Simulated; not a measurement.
# C3SiH10, r2SCAN: a self-consistent calculation at fixed positions

Program: an electronic-structure code (development build), plane waves with its own PAW datasets. The system is an isolated atom, molecule or cluster in a periodic box.

## Input

Lengths are in Å, energies in eV and positions fractional. Keys for the starting density, mixing and convergence are left out.

```yaml
crystal:
  lattice:
    - [12.52497, 0.0, 0.0]
    - [0.0, 14.039221, 0.0]
    - [0.0, 0.0, 14.469646]
  atoms:
    - { symbol: C, position: [0.552895999, 0.411530082, 0.385196927] }
    - { symbol: C, position: [0.454492497, 0.464573772, 0.416849173] }
    - { symbol: Si, position: [0.48991834, 0.566685201, 0.4950346] }
    - { symbol: C, position: [0.463362353, 0.531102613, 0.617337623] }
    - { symbol: H, position: [0.595735538, 0.387653924, 0.445220488] }
    - { symbol: H, position: [0.530613716, 0.352619468, 0.342130185] }
    - { symbol: H, position: [0.604749335, 0.461600932, 0.348391653] }
    - { symbol: H, position: [0.413455715, 0.491630144, 0.356899213] }
    - { symbol: H, position: [0.403561962, 0.41573171, 0.452740073] }
    - { symbol: H, position: [0.42916581, 0.647380532, 0.471853354] }
    - { symbol: H, position: [0.600951125, 0.585765698, 0.483121924] }
    - { symbol: H, position: [0.395250665, 0.488208508, 0.620818536] }
    - { symbol: H, position: [0.452255998, 0.59479005, 0.657869815] }
    - { symbol: H, position: [0.531984571, 0.492173551, 0.643838117] }
kpoints:
  mp_grid: { grid: [1, 1, 1], shift: [0.0, 0.0, 0.0] }
magnetization:
  spin_polarized: false
scf:
  occupations: { method: fixed }
  lower_state_search: "off"
hamiltonian:
  pseudopotentials: { kind: paw }
  xc: r2scan
basis:
  ecutwfc: 500
```

## Result

- Free energy: -1555.4562 eV per cell, -111.1040 eV per atom (its zero depends on the PAW datasets)
- Valence electrons: 26
- k-points at the start of the run: 1
- Spin: not polarised

Electrons near each atom are the smooth valence density's integral over a sphere (radii in Å: C 1.06, Si 1.40, H 0.66). The spheres may overlap, only waves up to 11 Å⁻¹ are summed, and the values aren't ionic charges.

| Atom | Electrons |
|---|---|
| C 1 | 4.69 |
| C 2 | 4.62 |
| Si 3 | 4.43 |
| C 4 | 4.60 |
| H 5 | 0.91 |
| H 6 | 0.91 |
| H 7 | 0.88 |
| H 8 | 0.90 |
| H 9 | 0.91 |
| H 10 | 0.79 |
| H 11 | 0.78 |
| H 12 | 0.93 |
| H 13 | 0.88 |
| H 14 | 0.87 |

Long-wave Fourier components of the smooth valence density, as its integral over the cell times exp(-iG·r), in electrons:

| h k l | d, Å | Re | Im |
|---|---|---|---|
| 0 0 1 | 14.470 | -20.4 | -3.06 |
| 0 1 0 | 14.039 | -22.7 | -1.08 |
| 1 0 0 | 12.525 | -23.4 | -1.19 |
| 0 1 1 | 10.076 | 14.2 | 2.55 |
| 0 1 -1 | 10.076 | 21.4 | -1.82 |
| 1 0 1 | 9.470 | 19.9 | 3.60 |
| 1 0 -1 | 9.470 | 16.7 | -1.54 |
| 1 1 0 | 9.346 | 21.6 | 2.20 |
| 1 -1 0 | 9.346 | 19.2 | 0.38 |
| 1 1 1 | 7.851 | -14.8 | -3.51 |
| 1 1 -1 | 7.851 | -18.7 | 0.81 |
| 1 -1 1 | 7.851 | -19.8 | -2.19 |
| 1 -1 -1 | 7.851 | -10.5 | 0.61 |
| 0 0 2 | 7.235 | 7.76 | 5.01 |

This state isn't known to be the ground state.
